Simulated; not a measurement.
# Tb4, PBE: a self-consistent calculation at fixed positions

Program: an electronic-structure code (development build), plane waves with its own PAW datasets. The cell is strained, with displaced atoms. It was generated, and needn't be a real material.

## Input

Lengths are in Å, energies in eV and positions fractional. Keys for the starting density, mixing and convergence are left out.

```yaml
crystal:
  lattice:
    - [5.387443, 2.938179, 0.056916]
    - [-1.851013, 3.033786, 0.075411]
    - [3.604606, 0.081433, 5.748102]
  atoms:
    - { symbol: Tb, position: [0.989688, 0.744686, 0.23437] }
    - { symbol: Tb, position: [0.555374, 0.173346, 0.254666] }
    - { symbol: Tb, position: [0.488589, 0.866566, 0.720259] }
    - { symbol: Tb, position: [0.021546, 0.152607, 0.647884] }
kpoints:
  mp_grid: { grid: [4, 5, 3], shift: [0.0, 0.5, 0.5] }
magnetization:
  spin_polarized: false
scf:
  occupations: { method: fermi_dirac }
  lower_state_search: "off"
hamiltonian:
  pseudopotentials: { kind: paw }
  xc: pbe
basis:
  ecutwfc: 420
```

## Result

- Free energy: -39754.2517 eV per cell, -9938.5629 eV per atom (its zero depends on the PAW datasets)
- Energy extrapolated to zero smearing: -39752.7829 eV per cell
- Valence electrons: 76
- k-points at the start of the run: 31
- Spin: not polarised

Electrons near each atom are the smooth valence density's integral over a sphere (radii in Å: Tb 1.40). The spheres may overlap, only waves up to 11 Å⁻¹ are summed, and the values aren't ionic charges.

| Atom | Electrons |
|---|---|
| Tb 1 | 17.01 |
| Tb 2 | 16.97 |
| Tb 3 | 16.94 |
| Tb 4 | 16.97 |

Long-wave Fourier components of the smooth valence density, as its integral over the cell times exp(-iG·r), in electrons:

| h k l | d, Å | Re | Im |
|---|---|---|---|
| 0 0 1 | 5.753 | -11.7 | -3.47 |
| 1 0 1 | 5.454 | 4.83 | -2.39 |
| 1 0 0 | 5.365 | 0.83 | 3.19 |
| 0 1 0 | 3.431 | 21.3 | 0.50 |
| 0 1 -1 | 3.350 | -6.58 | -2.63 |
| 1 0 2 | 3.280 | 5.52 | -14.0 |
| 1 0 -1 | 3.222 | -10.6 | 4.04 |
| 1 -1 1 | 3.138 | -38.2 | -1.26 |
| 2 0 1 | 3.064 | -13.2 | 1.83 |
| 1 1 0 | 3.007 | -4.47 | 3.57 |
| 0 0 2 | 2.876 | -35.8 | -16.4 |
| 1 -1 0 | 2.787 | -8.13 | -2.68 |
| 2 0 2 | 2.727 | -33.0 | -10.5 |
| 1 -1 2 | 2.723 | 21.4 | 3.88 |

This state isn't known to be the ground state.
